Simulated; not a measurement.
# Li2S2Rb2, a composed functional: a self-consistent calculation at fixed positions

Program: an electronic-structure code (development build), plane waves with its own PAW datasets. The cell is strained, with displaced atoms. It was generated, and needn't be a real material.

## Input

Lengths are in Å, energies in eV and positions fractional. Keys for the starting density, mixing and convergence are left out.

```yaml
crystal:
  lattice:
    - [4.449965, 0.127626, -0.045577]
    - [0.127626, 4.321484, 0.124857]
    - [-0.074742, 0.204756, 7.411734]
  atoms:
    - { symbol: Li, position: [0.965474, 0.084471, 0.993329] }
    - { symbol: Li, position: [0.593059, 0.466212, 0.941085] }
    - { symbol: S, position: [0.959111, 0.502904, 0.212729] }
    - { symbol: S, position: [0.583602, 0.022535, 0.847329] }
    - { symbol: Rb, position: [0.054251, 0.516425, 0.651092] }
    - { symbol: Rb, position: [0.508048, 0.024523, 0.353339] }
kpoints:
  mp_grid: { grid: [4, 4, 3], shift: [0.0, 0.0, 0.0] }
magnetization:
  spin_polarized: false
scf:
  occupations: { method: fermi_dirac }
  lower_state_search: "off"
hamiltonian:
  pseudopotentials: { kind: paw }
  xc: { exchange: { b88: 0.24, rpbe: 0.76 }, correlation: pbe }
basis:
  ecutwfc: 420
```

## Result

- Free energy: -8778.3673 eV per cell, -1463.0612 eV per atom (its zero depends on the PAW datasets)
- Energy extrapolated to zero smearing: -8778.3673 eV per cell
- Valence electrons: 36
- k-points at the start of the run: 26
- Spin: not polarised

Electrons near each atom are the smooth valence density's integral over a sphere (radii in Å: Li 1.40, S 1.32, Rb 1.40). The spheres may overlap, only waves up to 11 Å⁻¹ are summed, and the values aren't ionic charges.

| Atom | Electrons |
|---|---|
| Li 1 | 3.11 |
| Li 2 | 3.12 |
| S 3 | 5.31 |
| S 4 | 5.46 |
| Rb 5 | 7.50 |
| Rb 6 | 7.51 |

Long-wave Fourier components of the smooth valence density, as the integral over the cell of the density times exp(-iG·r), in electrons:

| h k l | d, Å | Re | Im |
|---|---|---|---|
| 0 0 1 | 7.401 | 0.50 | 0.20 |
| 1 0 0 | 4.443 | 0.41 | 3.39 |
| 0 1 0 | 4.311 | -0.32 | -2.47 |
| 1 0 -1 | 3.849 | -0.90 | 2.29 |
| 0 1 1 | 3.822 | 0.70 | -3.94 |
| 1 0 1 | 3.772 | 0.27 | 5.24 |
| 0 0 2 | 3.701 | -4.22 | 3.51 |
| 0 1 -1 | 3.635 | 1.36 | 0.80 |
| 1 1 0 | 3.190 | -10.2 | 2.78 |
| 1 -1 0 | 3.007 | -10.8 | 0.79 |
| 1 1 1 | 2.957 | 3.70 | -0.25 |
| 1 1 -1 | 2.902 | 8.63 | -3.48 |
| 0 1 2 | 2.891 | 3.55 | 8.87 |
| 1 0 -2 | 2.876 | 2.19 | 11.8 |

This state isn't known to be the ground state.
